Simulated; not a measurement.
# Ba2Gd2Cu2Se6, PBE: a self-consistent calculation at fixed positions

Program: an electronic-structure code (development build), plane waves with its own PAW datasets. The cell matches entry 4320316 of the Crystallography Open Database, at 1.005 times its volume per atom.

## Input

Lengths are in Å, energies in eV and positions fractional. Keys for the starting density, mixing and convergence are left out.

```yaml
crystal:
  lattice:
    - [4.190615, 0.0, 0.0]
    - [2.095308, -6.9579, 0.0]
    - [0.0, 0.0, -10.686325]
  atoms:
    - { symbol: Ba, position: [0.74636, 0.50728, 0.75] }
    - { symbol: Ba, position: [0.25364, 0.49272, 0.25] }
    - { symbol: Gd, position: [0.0, 0.0, 0.0] }
    - { symbol: Gd, position: [0.0, 0.0, 0.5] }
    - { symbol: Cu, position: [0.46756, 0.06488, 0.75] }
    - { symbol: Cu, position: [0.53244, 0.93512, 0.25] }
    - { symbol: Se, position: [0.36362, 0.27276, 0.93771] }
    - { symbol: Se, position: [0.63638, 0.72724, 0.43771] }
    - { symbol: Se, position: [0.63638, 0.72724, 0.06229] }
    - { symbol: Se, position: [0.36362, 0.27276, 0.56229] }
    - { symbol: Se, position: [0.06933, 0.86134, 0.75] }
    - { symbol: Se, position: [0.93067, 0.13866, 0.25] }
kpoints:
  mp_grid: { grid: [5, 3, 2], shift: [0.0, 0.5, 0.5] }
magnetization:
  spin_polarized: false
scf:
  occupations: { method: fermi_dirac }
  lower_state_search: "off"
hamiltonian:
  pseudopotentials: { kind: paw }
  xc: pbe
basis:
  ecutwfc: 420
```

## Result

- Free energy: -76632.9815 eV per cell, -6386.0818 eV per atom (its zero depends on the PAW datasets)
- Energy extrapolated to zero smearing: -76632.1159 eV per cell
- Valence electrons: 190
- k-points at the start of the run: 8
- Spin: not polarised

Electrons near each atom are the smooth valence density's integral over a sphere (radii in Å: Ba 1.40, Gd 1.40, Cu 1.40, Se 1.40). The spheres may overlap, only waves up to 11 Å⁻¹ are summed, and the values aren't ionic charges.

| Atom | Electrons |
|---|---|
| Ba 1 | 7.35 |
| Ba 2 | 7.35 |
| Gd 3 | 15.80 |
| Gd 4 | 15.80 |
| Cu 5 | 18.54 |
| Cu 6 | 18.54 |
| Se 7 | 15.11 |
| Se 8 | 15.11 |
| Se 9 | 15.11 |
| Se 10 | 15.11 |
| Se 11 | 15.19 |
| Se 12 | 15.19 |

Long-wave Fourier components of the smooth valence density, as its integral over the cell times exp(-iG·r), in electrons:

| h k l | d, Å | Re | Im |
|---|---|---|---|
| 0 1 0 | 6.958 | 59.6 | 0.00 |
| 0 1 1 | 5.831 | 13.0 | 0.00 |
| 0 1 -1 | 5.831 | -13.0 | 0.00 |
| 0 0 2 | 5.343 | -6.80 | 0.00 |
| 0 1 2 | 4.238 | -14.7 | 0.00 |
| 0 1 -2 | 4.238 | -14.7 | 0.00 |
| 1 0 0 | 4.013 | -16.6 | 0.00 |
| 1 1 0 | 4.013 | -16.6 | 0.00 |
| 1 0 1 | 3.756 | 21.6 | 0.00 |
| 1 0 -1 | 3.756 | -21.6 | 0.00 |
| 1 1 1 | 3.756 | -21.6 | 0.00 |
| 1 1 -1 | 3.756 | 21.6 | 0.00 |
| 0 2 0 | 3.479 | 3.43 | 0.00 |
| 0 2 1 | 3.308 | -5.10 | 0.00 |

This state isn't known to be the ground state.
